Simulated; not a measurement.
# Bi8I4O16Lu4, PBE: a self-consistent calculation at fixed positions

Program: an electronic-structure code (development build), plane waves with its own PAW datasets. The cell is strained, with displaced atoms. It was generated, and needn't be a real material.

## Input

Lengths are in Å, energies in eV and positions fractional. Keys for the starting density, mixing and convergence are left out.

```yaml
crystal:
  lattice:
    - [7.620132, -0.160224, -0.042676]
    - [-0.160224, 7.989422, 0.20149]
    - [3.757461, 0.168257, 9.350587]
  atoms:
    - { symbol: Bi, position: [0.380189, 0.256314, 0.742515] }
    - { symbol: Bi, position: [0.36799, 0.749519, 0.733737] }
    - { symbol: Bi, position: [0.880766, 0.240017, 0.746231] }
    - { symbol: Bi, position: [0.865913, 0.727475, 0.762622] }
    - { symbol: Bi, position: [0.138947, 0.261594, 0.226994] }
    - { symbol: Bi, position: [0.103739, 0.751871, 0.257422] }
    - { symbol: Bi, position: [0.618717, 0.248939, 0.231739] }
    - { symbol: Bi, position: [0.613228, 0.748665, 0.252511] }
    - { symbol: I, position: [0.244316, 0.004133, 0.486265] }
    - { symbol: I, position: [0.242844, 0.497755, 0.505257] }
    - { symbol: I, position: [0.737927, 0.006376, 0.51925] }
    - { symbol: I, position: [0.747852, 0.51747, 0.51445] }
    - { symbol: O, position: [0.299814, 0.990185, 0.870348] }
    - { symbol: O, position: [0.332497, 0.496318, 0.860084] }
    - { symbol: O, position: [0.809729, 0.974103, 0.874073] }
    - { symbol: O, position: [0.833569, 0.516942, 0.85262] }
    - { symbol: O, position: [0.057938, 0.268576, 0.867915] }
    - { symbol: O, position: [0.061312, 0.762672, 0.85349] }
    - { symbol: O, position: [0.563196, 0.245771, 0.858083] }
    - { symbol: O, position: [0.574209, 0.739363, 0.841199] }
    - { symbol: O, position: [0.16838, 0.977266, 0.153579] }
    - { symbol: O, position: [0.166943, 0.502776, 0.152814] }
    - { symbol: O, position: [0.679334, 0.995377, 0.14273] }
    - { symbol: O, position: [0.67227, 0.483515, 0.157305] }
    - { symbol: O, position: [0.435753, 0.246191, 0.145952] }
    - { symbol: O, position: [0.433196, 0.750052, 0.13644] }
    - { symbol: O, position: [0.961725, 0.266785, 0.143123] }
    - { symbol: O, position: [0.917326, 0.740914, 0.12631] }
    - { symbol: Lu, position: [0.996596, 0.99133, 0.996272] }
    - { symbol: Lu, position: [0.016076, 0.497608, 0.006773] }
    - { symbol: Lu, position: [0.516257, 0.012649, 0.999079] }
    - { symbol: Lu, position: [0.507546, 0.50077, 0.98572] }
kpoints:
  mp_grid: { grid: [3, 3, 2], shift: [0.5, 0.5, 0.0] }
magnetization:
  spin_polarized: false
scf:
  occupations: { method: fermi_dirac }
  lower_state_search: "off"
hamiltonian:
  pseudopotentials: { kind: paw }
  xc: pbe
basis:
  ecutwfc: 420
```

## Result

- Free energy: -197244.9069 eV per cell, -6163.9033 eV per atom (its zero depends on the PAW datasets)
- Energy extrapolated to zero smearing: -197244.9067 eV per cell
- Valence electrons: 384
- k-points at the start of the run: 10
- Spin: not polarised

Electrons near each atom are the smooth valence density's integral over a sphere (radii in Å: Bi 1.40, I 1.40, O 0.95, Lu 1.40). The spheres may overlap, only waves up to 11 Å⁻¹ are summed, and the values aren't ionic charges.

| Atom | Electrons |
|---|---|
| Bi 1 | 12.72 |
| Bi 2 | 12.69 |
| Bi 3 | 12.67 |
| Bi 4 | 13.43 |
| Bi 5 | 13.37 |
| Bi 6 | 12.85 |
| Bi 7 | 13.26 |
| Bi 8 | 12.82 |
| I 9 | 15.12 |
| I 10 | 15.12 |
| I 11 | 15.12 |
| I 12 | 15.13 |
| O 13 | 5.66 |
| O 14 | 5.73 |
| O 15 | 5.74 |
| O 16 | 5.85 |
| O 17 | 5.70 |
| O 18 | 5.78 |
| O 19 | 5.74 |
| O 20 | 5.75 |
| O 21 | 5.74 |
| O 22 | 5.80 |
| O 23 | 5.75 |
| O 24 | 5.76 |
| O 25 | 5.88 |
| O 26 | 5.69 |
| O 27 | 5.88 |
| O 28 | 5.72 |
| Lu 29 | 23.03 |
| Lu 30 | 23.04 |
| Lu 31 | 22.99 |
| Lu 32 | 22.94 |

Long-wave Fourier components of the smooth valence density, as its integral over the cell times exp(-iG·r), in electrons:

| h k l | d, Å | Re | Im |
|---|---|---|---|
| 0 0 1 | 9.362 | 90.8 | 3.61 |
| 0 1 0 | 7.976 | -3.69 | 2.04 |
| 1 0 0 | 7.078 | 0.37 | 1.52 |
| 1 0 1 | 7.030 | -2.55 | 1.36 |
| 0 1 1 | 6.232 | -1.89 | -5.84 |
| 0 1 -1 | 5.923 | 2.32 | -0.55 |
| 1 -1 0 | 5.451 | 2.72 | -1.05 |
| 1 -1 1 | 5.322 | -0.23 | 3.90 |
| 1 1 1 | 5.227 | -0.97 | 12.2 |
| 1 1 0 | 5.150 | -6.55 | 8.14 |
| 1 0 -1 | 4.850 | 8.32 | 5.34 |
| 1 0 2 | 4.805 | 5.43 | 0.34 |
| 0 0 2 | 4.681 | 30.3 | -6.86 |
| 1 -1 -1 | 4.271 | 3.61 | -3.26 |

This state isn't known to be the ground state.
